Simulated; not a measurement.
# AsBAl3N3, a composed functional: a self-consistent calculation at fixed positions

Program: an electronic-structure code (development build), plane waves with its own PAW datasets. The cell is a stack of two films. It was generated, and needn't be a real material.

## Input

Lengths are in Å, energies in eV and positions fractional. Keys for the starting density, mixing and convergence are left out.

```yaml
crystal:
  lattice:
    - [3.036114, 0.011889, 0.000194]
    - [1.528353, 2.624713, -0.017614]
    - [0.000587, -0.061742, 9.212797]
  atoms:
    - { symbol: As, position: [0.56198, 0.630047, 0.238027] }
    - { symbol: B, position: [0.205311, 0.388357, 0.140414] }
    - { symbol: Al, position: [0.263643, 0.960523, 0.531353] }
    - { symbol: Al, position: [0.699332, 0.278984, 0.721521] }
    - { symbol: Al, position: [0.092439, 0.567666, 0.942929] }
    - { symbol: "N", position: [0.590894, 0.319514, 0.446238] }
    - { symbol: "N", position: [0.097436, 0.557347, 0.661239] }
    - { symbol: "N", position: [0.344245, 0.948772, 0.87395] }
kpoints:
  mp_grid: { grid: [7, 7, 2], shift: [0.5, 0.5, 0.5] }
magnetization:
  spin_polarized: false
scf:
  occupations: { method: cold, width: 0.0373 }
  lower_state_search: "off"
hamiltonian:
  pseudopotentials: { kind: paw }
  xc: { exchange: r2scan, correlation: pbe }
basis:
  ecutwfc: 500
```

## Result

- Free energy: -7797.3365 eV per cell, -974.6671 eV per atom (its zero depends on the PAW datasets)
- Energy extrapolated to zero smearing: -7797.3365 eV per cell
- Valence electrons: 42
- k-points at the start of the run: 49
- Spin: not polarised

Electrons near each atom are the smooth valence density's integral over a sphere (radii in Å: As 1.40, B 1.15, Al 1.40, N 1.02). The spheres may overlap, only waves up to 11 Å⁻¹ are summed, and the values aren't ionic charges.

| Atom | Electrons |
|---|---|
| As 1 | 14.81 |
| B 2 | 3.60 |
| Al 3 | 3.80 |
| Al 4 | 4.05 |
| Al 5 | 3.89 |
| N 6 | 5.13 |
| N 7 | 5.46 |
| N 8 | 5.31 |

Long-wave Fourier components of the smooth valence density, as its integral over the cell times exp(-iG·r), in electrons:

| h k l | d, Å | Re | Im |
|---|---|---|---|
| 0 0 1 | 9.212 | -1.43 | -6.66 |
| 0 0 2 | 4.606 | -10.0 | -1.06 |
| 0 0 3 | 3.071 | -4.63 | 9.18 |
| 1 1 0 | 2.636 | 2.31 | -6.53 |
| 0 1 0 | 2.619 | -8.69 | 5.06 |
| 1 0 0 | 2.618 | -9.63 | -0.87 |
| 1 1 -1 | 2.538 | 4.65 | 0.28 |
| 1 1 1 | 2.530 | -9.97 | -9.97 |
| 0 1 -1 | 2.528 | -0.14 | -3.90 |
| 1 0 1 | 2.523 | 5.90 | 6.77 |
| 1 0 -1 | 2.513 | -6.70 | -12.4 |
| 0 1 1 | 2.510 | 6.86 | 9.41 |
| 0 0 4 | 2.303 | 3.53 | 7.64 |
| 1 1 -2 | 2.294 | -3.40 | 5.35 |

This state isn't known to be the ground state.
